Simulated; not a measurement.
# TiNaSe2, HSE06: a self-consistent calculation at fixed positions

Program: an electronic-structure code (development build), plane waves with its own PAW datasets. The cell is a known structure type with other elements put in, at an estimated volume. It was generated, and needn't be a real material.

## Input

Lengths are in Å, energies in eV and positions fractional. Keys for the starting density, mixing and convergence are left out.

```yaml
crystal:
  lattice:
    - [1.828147, 3.166442, 0.0]
    - [-1.828147, 3.166442, 0.0]
    - [-1.828147, 1.055477, 7.230378]
  atoms:
    - { symbol: Ti, position: [0.0, 0.0, 0.0], spin: 1.0 }
    - { symbol: Na, position: [0.5, 0.0, 0.5] }
    - { symbol: Se, position: [0.274, 0.452, 0.822] }
    - { symbol: Se, position: [0.726, 0.548, 0.178] }
kpoints:
  mp_grid: { grid: [6, 6, 3], shift: [0, 0, 0] }
magnetization:
  spin_polarized: true
scf:
  occupations: { method: fermi_dirac }
hamiltonian:
  pseudopotentials: { kind: paw }
  xc: hse06
basis:
  ecutwfc: 420
```

## Result

- Free energy: -14931.3342 eV per cell, -3732.8336 eV per atom (its zero depends on the PAW datasets)
- Energy extrapolated to zero smearing: -14931.3340 eV per cell
- Valence electrons: 53
- k-points at the start of the run: 34
- Spin: collinear
- Total spin moment of the cell: about 1.0 μB

Electrons near each atom are the smooth valence density's integral over a sphere (radii in Å: Ti 1.40, Na 1.40, Se 1.40). The spheres may overlap, only waves up to 11 Å⁻¹ are summed, and the values aren't ionic charges. The spin moments are the program's own, from other spheres that don't overlap.

| Atom | Electrons | Spin moment, μB |
|---|---|---|
| Ti 1 | 11.20 | 0.78 |
| Na 2 | 8.22 | 0.01 |
| Se 3 | 15.33 | -0.01 |
| Se 4 | 15.33 | -0.01 |

Long-wave Fourier components of the smooth valence density, as its integral over the cell times exp(-iG·r), in electrons:

| h k l | d, Å | Re | Im |
|---|---|---|---|
| 0 0 1 | 7.230 | 15.5 | 0.00 |
| 0 0 2 | 3.615 | 0.13 | 0.00 |
| 0 1 1 | 3.133 | -2.58 | 0.00 |
| 1 0 0 | 3.133 | -2.58 | 0.00 |
| 1 1 0 | 3.133 | -2.58 | 0.00 |
| 1 0 -1 | 3.039 | -7.05 | 0.00 |
| 1 1 1 | 3.039 | -7.05 | 0.00 |
| 0 1 0 | 3.039 | -7.05 | 0.00 |
| 0 1 2 | 2.734 | 30.0 | 0.00 |
| 1 0 1 | 2.734 | 30.0 | 0.00 |
| 1 1 -1 | 2.734 | 30.0 | 0.00 |
| 0 1 -1 | 2.558 | -13.2 | 0.00 |
| 1 0 -2 | 2.558 | -13.2 | 0.00 |
| 1 1 2 | 2.558 | -13.2 | 0.00 |

This state isn't known to be the ground state.
